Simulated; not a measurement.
# Os6Te6, r2SCAN: a self-consistent calculation at fixed positions

Program: an electronic-structure code (development build), plane waves with its own PAW datasets. The cell is a known structure type with other elements put in, at an estimated volume. It was generated, and needn't be a real material.

## Input

Lengths are in Å, energies in eV and positions fractional. Keys for the starting density, mixing and convergence are left out.

```yaml
crystal:
  lattice:
    - [8.033672, 0.0, 0.0]
    - [4.013854, 6.957044, 0.0]
    - [0.0, 0.0, 7.161894]
  atoms:
    - { symbol: Os, position: [0.66702, 0.3333, 0.53133], spin: 2.0 }
    - { symbol: Os, position: [0.66675, 0.00029, 0.03133], spin: 2.0 }
    - { symbol: Os, position: [0.33325, 0.99971, 0.53133], spin: 2.0 }
    - { symbol: Os, position: [0.00033, 0.33288, 0.03133], spin: 2.0 }
    - { symbol: Os, position: [0.99967, 0.66712, 0.53133], spin: 2.0 }
    - { symbol: Os, position: [0.33298, 0.6667, 0.03134], spin: 2.0 }
    - { symbol: Te, position: [0.33367, 0.99938, 0.92227] }
    - { symbol: Te, position: [0.00056, 0.33303, 0.42225] }
    - { symbol: Te, position: [0.99944, 0.66697, 0.92225] }
    - { symbol: Te, position: [0.33299, 0.66639, 0.42226] }
    - { symbol: Te, position: [0.66701, 0.33361, 0.92226] }
    - { symbol: Te, position: [0.66633, 0.00062, 0.42227] }
kpoints:
  mp_grid: { grid: [3, 3, 3], shift: [0.0, 0.0, 0.0] }
magnetization:
  spin_polarized: true
scf:
  occupations: { method: fermi_dirac }
hamiltonian:
  pseudopotentials: { kind: paw }
  xc: r2scan
basis:
  ecutwfc: 500
```

## Result

- Free energy: -110337.2820 eV per cell, -9194.7735 eV per atom (its zero depends on the PAW datasets)
- Energy extrapolated to zero smearing: -110337.0902 eV per cell
- Valence electrons: 192
- k-points at the start of the run: 10
- Spin: collinear
- Total spin moment of the cell: about 4.0 μB

Electrons near each atom are the smooth valence density's integral over a sphere (radii in Å: Os 1.40, Te 1.40). The spheres may overlap, only waves up to 11 Å⁻¹ are summed, and the values aren't ionic charges. The spin moments are the program's own, from other spheres that don't overlap.

| Atom | Electrons | Spin moment, μB |
|---|---|---|
| Os 1 | 14.49 | 0.59 |
| Os 2 | 14.49 | 0.59 |
| Os 3 | 14.49 | 0.59 |
| Os 4 | 14.49 | 0.60 |
| Os 5 | 14.49 | 0.60 |
| Os 6 | 14.49 | 0.59 |
| Te 7 | 14.03 | -0.04 |
| Te 8 | 14.03 | -0.04 |
| Te 9 | 14.03 | -0.04 |
| Te 10 | 14.03 | -0.04 |
| Te 11 | 14.03 | -0.04 |
| Te 12 | 14.03 | -0.04 |

Long-wave Fourier components of the smooth valence density, as its integral over the cell times exp(-iG·r), in electrons:

| h k l | d, Å | Re | Im |
|---|---|---|---|
| 1 0 0 | 6.959 | 0.07 | 0.00 |
| 0 1 0 | 6.957 | 0.08 | 0.00 |
| 1 1 0 | 6.956 | 0.08 | 0.00 |
| 1 0 1 | 4.991 | -0.08 | 0.05 |
| 1 0 -1 | 4.991 | 0.08 | 0.05 |
| 0 1 1 | 4.990 | -0.08 | 0.05 |
| 0 1 -1 | 4.990 | 0.08 | 0.05 |
| 1 1 1 | 4.990 | 0.08 | -0.06 |
| 1 1 -1 | 4.990 | -0.08 | -0.06 |
| 1 -1 0 | 4.017 | -68.8 | 0.00 |
| 2 1 0 | 4.017 | -68.7 | 0.00 |
| 1 2 0 | 4.016 | -68.8 | 0.00 |
| 0 0 2 | 3.581 | 94.5 | 28.6 |
| 1 -1 1 | 3.504 | 36.4 | 4.89 |

This state isn't known to be the ground state.
